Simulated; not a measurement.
# LaGe2Co2, a composed functional: a self-consistent calculation at fixed positions

Program: an electronic-structure code (development build), plane waves with its own PAW datasets. The cell is a known structure type with other elements put in, at an estimated volume. It was generated, and needn't be a real material.

## Input

Lengths are in Å, energies in eV and positions fractional. Keys for the starting density, mixing and convergence are left out.

```yaml
crystal:
  lattice:
    - [0.0, 4.053066, 0.0]
    - [4.053066, 0.0, 0.0]
    - [2.026533, 2.026533, -5.083986]
  atoms:
    - { symbol: La, position: [0.0, 0.0, 0.0] }
    - { symbol: Ge, position: [0.38, 0.38, 0.24] }
    - { symbol: Ge, position: [0.62, 0.62, 0.76] }
    - { symbol: Co, position: [0.75, 0.25, 0.5] }
    - { symbol: Co, position: [0.25, 0.75, 0.5] }
kpoints:
  mp_grid: { grid: [5, 5, 4], shift: [0.0, 0.0, 0.5] }
magnetization:
  spin_polarized: false
scf:
  occupations: { method: fermi_dirac }
  lower_state_search: "off"
hamiltonian:
  pseudopotentials: { kind: paw }
  xc: { exchange: r2scan, correlation: pbe }
basis:
  ecutwfc: 500
```

## Result

- Free energy: -25132.7683 eV per cell, -5026.5537 eV per atom (its zero depends on the PAW datasets)
- Energy extrapolated to zero smearing: -25132.7169 eV per cell
- Valence electrons: 73
- k-points at the start of the run: 30
- Spin: not polarised

Electrons near each atom are the smooth valence density's integral over a sphere (radii in Å: La 1.40, Ge 1.40, Co 1.39). The spheres may overlap, only waves up to 11 Å⁻¹ are summed, and the values aren't ionic charges.

| Atom | Electrons |
|---|---|
| La 1 | 8.35 |
| Ge 2 | 13.40 |
| Ge 3 | 13.40 |
| Co 4 | 16.77 |
| Co 5 | 16.77 |

Long-wave Fourier components of the smooth valence density, as its integral over the cell times exp(-iG·r), in electrons:

| h k l | d, Å | Re | Im |
|---|---|---|---|
| 0 0 1 | 5.084 | -21.5 | 0.00 |
| 0 1 0 | 3.765 | -10.3 | 0.00 |
| 0 1 1 | 3.765 | -10.3 | 0.00 |
| 1 0 0 | 3.765 | -10.3 | 0.00 |
| 1 0 1 | 3.765 | -10.3 | 0.00 |
| 1 1 1 | 2.866 | -2.20 | 0.00 |
| 1 -1 0 | 2.866 | -2.20 | 0.00 |
| 0 1 2 | 2.600 | 14.3 | 0.00 |
| 0 1 -1 | 2.600 | 14.3 | 0.00 |
| 1 0 2 | 2.600 | 14.3 | 0.00 |
| 1 0 -1 | 2.600 | 14.3 | 0.00 |
| 0 0 2 | 2.542 | 8.19 | 0.00 |
| 1 1 0 | 2.497 | 26.5 | 0.00 |
| 1 1 2 | 2.497 | 26.5 | 0.00 |

This state isn't known to be the ground state.
